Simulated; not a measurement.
# PPu, PBEsol with spin-orbit coupling: a self-consistent calculation at fixed positions

Program: an electronic-structure code (development build), plane waves with its own PAW datasets. The cell matches entry 1537739 of the Crystallography Open Database, at 1.015 times its volume per atom.

## Input

Lengths are in Å, energies in eV and positions fractional. Keys for the starting density, mixing and convergence are left out.

```yaml
crystal:
  lattice:
    - [0.0, 2.845781, 2.845781]
    - [2.845781, 0.0, 2.845781]
    - [2.845781, 2.845781, 0.0]
  atoms:
    - { symbol: P, position: [0.5, 0.5, 0.5] }
    - { symbol: Pu, position: [0.0, 0.0, 0.0] }
kpoints:
  mp_grid: { grid: [6, 6, 6], shift: [0.0, 0.0, 0.0] }
magnetization:
  noncollinear: true
  spin_orbit: true
scf:
  occupations: { method: fermi_dirac, width: 0.0441 }
hamiltonian:
  pseudopotentials: { kind: paw_fr }
  xc: pbesol
basis:
  ecutwfc: 420
```

## Result

- Free energy: -15716.9330 eV per cell, -7858.4665 eV per atom (its zero depends on the PAW datasets)
- Energy extrapolated to zero smearing: -15716.9013 eV per cell
- Valence electrons: 21
- k-points at the start of the run: 16
- Spin: spinor wavefunctions, with every site's spin moment under 0.01 μB

Electrons near each atom are the smooth valence density's integral over a sphere (radii in Å: P 1.39, Pu 1.40). The spheres may overlap, only waves up to 11 Å⁻¹ are summed, and the values aren't ionic charges.

| Atom | Electrons |
|---|---|
| P 1 | 4.65 |
| Pu 2 | 13.14 |

Long-wave Fourier components of the smooth valence density, as the integral over the cell of the density times exp(-iG·r), in electrons:

| h k l | d, Å | Re | Im |
|---|---|---|---|
| 0 0 1 | 3.286 | 6.05 | 0.00 |
| 0 1 0 | 3.286 | 6.05 | 0.00 |
| 1 0 0 | 3.286 | 6.05 | 0.00 |
| 1 1 1 | 3.286 | 6.05 | 0.00 |
| 0 1 1 | 2.846 | 8.38 | 0.00 |
| 1 0 1 | 2.846 | 8.38 | 0.00 |
| 1 1 0 | 2.846 | 8.38 | 0.00 |
| 0 1 -1 | 2.012 | 3.84 | 0.00 |
| 1 0 -1 | 2.012 | 3.84 | 0.00 |
| 1 1 2 | 2.012 | 3.84 | 0.00 |
| 1 -1 0 | 2.012 | 3.84 | 0.00 |
| 1 2 1 | 2.012 | 3.84 | 0.00 |
| 2 1 1 | 2.012 | 3.84 | 0.00 |
| 0 1 2 | 1.716 | 2.24 | 0.00 |

A later search on this cell and these settings reached a lower state, so the state above isn't the ground state. An open f shell has many self-consistent states, and a run often ends in a higher one.
